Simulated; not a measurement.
# Tl4Sb4S8, a composed functional: a self-consistent calculation at fixed positions

Program: an electronic-structure code (development build), plane waves with its own PAW datasets. The cell is a slab in vacuum. It was generated, and needn't be a real material.

## Input

Lengths are in Å, energies in eV and positions fractional. Keys for the starting density, mixing and convergence are left out.

```yaml
crystal:
  lattice:
    - [6.140794, 0.0, 0.0]
    - [-1.432674, 6.139247, 0.0]
    - [0.0, 0.0, 26.40082462]
  atoms:
    - { symbol: Tl, position: [0.432843, 0.173203, 0.4453618] }
    - { symbol: Tl, position: [0.400299, 0.664181, 0.32195964] }
    - { symbol: Tl, position: [0.859171, 0.96105, 0.56514602] }
    - { symbol: Tl, position: [0.594387, 0.325931, 0.64448746] }
    - { symbol: Sb, position: [0.233035, 0.796431, 0.65957474] }
    - { symbol: Sb, position: [0.218515, 0.523273, 0.53103427] }
    - { symbol: Sb, position: [0.029363, 0.188821, 0.35033442] }
    - { symbol: Sb, position: [0.802576, 0.603672, 0.43324711] }
    - { symbol: S, position: [0.107697, 0.351971, 0.63532164] }
    - { symbol: S, position: [0.361963, 0.908364, 0.55093221] }
    - { symbol: S, position: [0.644068, 0.754406, 0.67804036] }
    - { symbol: S, position: [0.813704, 0.542764, 0.52381445] }
    - { symbol: S, position: [0.575318, 0.116339, 0.33117216] }
    - { symbol: S, position: [0.24543, 0.619595, 0.43922752] }
    - { symbol: S, position: [0.94204, 0.771254, 0.32899496] }
    - { symbol: S, position: [0.843711, 0.012975, 0.44091095] }
kpoints:
  mp_grid: { grid: [3, 3, 1], shift: [0.5, 0.0, 0.0] }
magnetization:
  spin_polarized: false
scf:
  occupations: { method: fermi_dirac }
  lower_state_search: "off"
hamiltonian:
  pseudopotentials: { kind: paw }
  xc: { exchange: { b88: 0.8, rpw86: 0.2 }, correlation: vwn5 }
efield:
  axis: 3
  dipole_correction: true
  amplitude: 0.03
basis:
  ecutwfc: 420
```

## Result

- Free energy: -80045.9687 eV per cell, -5002.8730 eV per atom (its zero depends on the PAW datasets)
- Energy extrapolated to zero smearing: -80045.9214 eV per cell
- Valence electrons: 160
- k-points at the start of the run: 5
- Spin: not polarised

Electrons near each atom are the smooth valence density's integral over a sphere (radii in Å: Tl 1.40, Sb 1.40, S 1.32). The spheres may overlap, only waves up to 11 Å⁻¹ are summed, and the values aren't ionic charges.

| Atom | Electrons |
|---|---|
| Tl 1 | 11.21 |
| Tl 2 | 11.18 |
| Tl 3 | 11.22 |
| Tl 4 | 11.19 |
| Sb 5 | 12.78 |
| Sb 6 | 13.06 |
| Sb 7 | 12.82 |
| Sb 8 | 13.01 |
| S 9 | 5.16 |
| S 10 | 5.27 |
| S 11 | 5.17 |
| S 12 | 5.43 |
| S 13 | 5.15 |
| S 14 | 5.32 |
| S 15 | 5.18 |
| S 16 | 5.27 |

Long-wave Fourier components of the smooth valence density, as its integral over the cell times exp(-iG·r), in electrons:

| h k l | d, Å | Re | Im |
|---|---|---|---|
| 0 0 1 | 26.401 | -117 | -5.53 |
| 0 0 2 | 13.200 | 27.9 | 4.66 |
| 0 0 3 | 8.800 | 31.6 | -0.12 |
| 0 0 4 | 6.600 | -26.3 | -0.19 |
| 0 1 0 | 6.139 | -6.96 | 12.2 |
| 1 0 0 | 5.980 | 2.23 | -6.77 |
| 0 1 1 | 5.980 | 1.90 | -8.08 |
| 0 1 -1 | 5.980 | 12.4 | -5.46 |
| 1 0 1 | 5.832 | -1.45 | -1.84 |
| 1 0 -1 | 5.832 | -7.94 | 8.18 |
| 0 1 2 | 5.567 | -0.74 | -0.95 |
| 0 1 -2 | 5.567 | -14.6 | -2.34 |
| 1 0 2 | 5.447 | 1.09 | 8.63 |
| 1 0 -2 | 5.447 | 14.3 | -1.55 |

This state isn't known to be the ground state.
